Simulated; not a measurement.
# Si7Ce4Co8, a composed functional: a self-consistent calculation at fixed positions

Program: an electronic-structure code (development build), plane waves with its own PAW datasets. The cell is a crystal's, with a point defect. It was generated, and needn't be a real material.

## Input

Lengths are in Å, energies in eV and positions fractional. Keys for the starting density, mixing and convergence are left out.

```yaml
crystal:
  lattice:
    - [1.965357, 1.996538, 4.923224]
    - [7.863929, 0.031704, -0.013849]
    - [1.998311, 5.979468, -4.932459]
  atoms:
    - { symbol: Si, position: [0.071926, 0.156878, 0.319169] }
    - { symbol: Si, position: [0.072613, 0.64708, 0.315464] }
    - { symbol: Si, position: [0.567772, 0.415153, 0.820228] }
    - { symbol: Si, position: [0.556058, 0.894894, 0.812411] }
    - { symbol: Si, position: [0.459694, 0.583586, 0.201651] }
    - { symbol: Si, position: [0.927872, 0.350822, 0.675256] }
    - { symbol: Si, position: [0.898349, 0.86606, 0.65383] }
    - { symbol: Ce, position: [0.993187, 0.998122, 0.998268] }
    - { symbol: Ce, position: [0.027867, 0.50175, 0.999703] }
    - { symbol: Ce, position: [0.533513, 0.235478, 0.495426] }
    - { symbol: Ce, position: [0.520023, 0.733725, 0.498797] }
    - { symbol: Co, position: [0.124487, 0.050818, 0.640774] }
    - { symbol: Co, position: [0.075518, 0.586257, 0.606324] }
    - { symbol: Co, position: [0.591558, 0.322217, 0.135129] }
    - { symbol: Co, position: [0.626137, 0.819043, 0.121505] }
    - { symbol: Co, position: [0.409078, 0.192298, 0.857607] }
    - { symbol: Co, position: [0.376128, 0.695624, 0.885603] }
    - { symbol: Co, position: [0.881872, 0.429299, 0.364643] }
    - { symbol: Co, position: [0.862701, 0.935141, 0.367046] }
kpoints:
  mp_grid: { grid: [4, 3, 3], shift: [0.5, 0.0, 0.5] }
magnetization:
  spin_polarized: false
scf:
  occupations: { method: fermi_dirac, width: 0.0177 }
  lower_state_search: "off"
hamiltonian:
  pseudopotentials: { kind: paw }
  xc: { exchange: { b88: 0.53, rpbe: 0.47 }, correlation: pbesol }
basis:
  ecutwfc: 420
```

## Result

- Free energy: -72013.0269 eV per cell, -3790.1593 eV per atom (its zero depends on the PAW datasets)
- Energy extrapolated to zero smearing: -72013.0146 eV per cell
- Valence electrons: 212
- k-points at the start of the run: 18
- Spin: not polarised

Electrons near each atom are the smooth valence density's integral over a sphere (radii in Å: Si 1.40, Ce 1.40, Co 1.39). The spheres may overlap, only waves up to 11 Å⁻¹ are summed, and the values aren't ionic charges.

| Atom | Electrons |
|---|---|
| Si 1 | 3.56 |
| Si 2 | 3.79 |
| Si 3 | 3.69 |
| Si 4 | 3.90 |
| Si 5 | 4.01 |
| Si 6 | 3.74 |
| Si 7 | 4.03 |
| Ce 8 | 9.36 |
| Ce 9 | 9.38 |
| Ce 10 | 9.45 |
| Ce 11 | 9.44 |
| Co 12 | 17.02 |
| Co 13 | 17.06 |
| Co 14 | 16.84 |
| Co 15 | 16.75 |
| Co 16 | 16.75 |
| Co 17 | 17.00 |
| Co 18 | 17.13 |
| Co 19 | 16.89 |

Long-wave Fourier components of the smooth valence density, as its integral over the cell times exp(-iG·r), in electrons:

| h k l | d, Å | Re | Im |
|---|---|---|---|
| 0 0 1 | 7.382 | -2.23 | 0.59 |
| 0 1 0 | 6.923 | -1.26 | 4.79 |
| 0 1 1 | 6.237 | -0.20 | 7.91 |
| 1 1 0 | 5.256 | 1.09 | 5.74 |
| 1 0 0 | 5.065 | 0.18 | 7.87 |
| 1 0 -1 | 4.927 | -86.8 | -4.65 |
| 1 1 -1 | 4.388 | 1.40 | 2.60 |
| 0 1 -1 | 4.355 | -0.54 | -5.85 |
| 1 1 1 | 4.182 | 6.01 | 0.32 |
| 0 1 2 | 3.856 | -0.17 | 9.04 |
| 1 -1 -1 | 3.722 | -4.56 | 8.69 |
| 0 0 2 | 3.691 | 11.9 | 1.81 |
| 1 0 1 | 3.690 | 8.04 | -5.38 |
| 0 2 1 | 3.656 | 22.6 | 3.75 |

This state isn't known to be the ground state.
